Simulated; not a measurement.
# Pb2Ni3S2, r2SCAN: a self-consistent calculation at fixed positions

Program: an electronic-structure code (development build), plane waves with its own PAW datasets. The cell matches entry 9000048 of the Crystallography Open Database, at 1.044 times its volume per atom.

## Input

Lengths are in Å, energies in eV and positions fractional. Keys for the starting density, mixing and convergence are left out.

```yaml
crystal:
  lattice:
    - [2.82785, -1.632657, -4.617855]
    - [0.0, 3.265325, -4.617855]
    - [2.82785, 1.632657, 4.617855]
  atoms:
    - { symbol: Pb, position: [0.0, 0.0, 0.0] }
    - { symbol: Pb, position: [0.5, 0.5, 0.5] }
    - { symbol: Ni, position: [0.5, 0.0, 0.5] }
    - { symbol: Ni, position: [0.0, 0.5, 0.5] }
    - { symbol: Ni, position: [0.0, 0.0, 0.5] }
    - { symbol: S, position: [0.285, 0.285, 0.855] }
    - { symbol: S, position: [0.715, 0.715, 0.145] }
kpoints:
  mp_grid: { grid: [4, 4, 4], shift: [0.0, 0.0, 0.0] }
magnetization:
  spin_polarized: false
scf:
  occupations: { method: fermi_dirac, width: 0.117 }
  lower_state_search: "off"
hamiltonian:
  pseudopotentials: { kind: paw }
  xc: r2scan
basis:
  ecutwfc: 500
```

## Result

- Free energy: -43191.3820 eV per cell, -6170.1974 eV per atom (its zero depends on the PAW datasets)
- Energy extrapolated to zero smearing: -43191.2968 eV per cell
- Valence electrons: 94
- k-points at the start of the run: 13
- Spin: not polarised

Electrons near each atom are the smooth valence density's integral over a sphere (radii in Å: Pb 1.40, Ni 1.38, S 1.32). The spheres may overlap, only waves up to 11 Å⁻¹ are summed, and the values aren't ionic charges.

| Atom | Electrons |
|---|---|
| Pb 1 | 11.94 |
| Pb 2 | 11.98 |
| Ni 3 | 17.65 |
| Ni 4 | 17.65 |
| Ni 5 | 17.65 |
| S 6 | 5.37 |
| S 7 | 5.37 |

Long-wave Fourier components of the smooth valence density, as its integral over the cell times exp(-iG·r), in electrons:

| h k l | d, Å | Re | Im |
|---|---|---|---|
| 0 0 1 | 4.618 | -42.4 | 0.00 |
| 0 1 0 | 4.618 | 14.0 | 0.00 |
| 1 0 0 | 4.618 | 14.0 | 0.00 |
| 1 1 -1 | 4.618 | 14.0 | 0.00 |
| 1 0 -1 | 3.999 | -3.05 | 0.00 |
| 1 1 0 | 3.999 | -3.05 | 0.00 |
| 0 1 -1 | 3.999 | -3.05 | 0.00 |
| 0 1 1 | 2.828 | 3.72 | 0.00 |
| 1 0 1 | 2.828 | 3.72 | 0.00 |
| 1 1 -2 | 2.828 | 3.72 | 0.00 |
| 2 1 -1 | 2.828 | 5.37 | 0.00 |
| 1 2 -1 | 2.828 | 5.37 | 0.00 |
| 1 -1 0 | 2.828 | 5.37 | 0.00 |
| 1 1 1 | 2.412 | 8.98 | 0.00 |

This state isn't known to be the ground state.
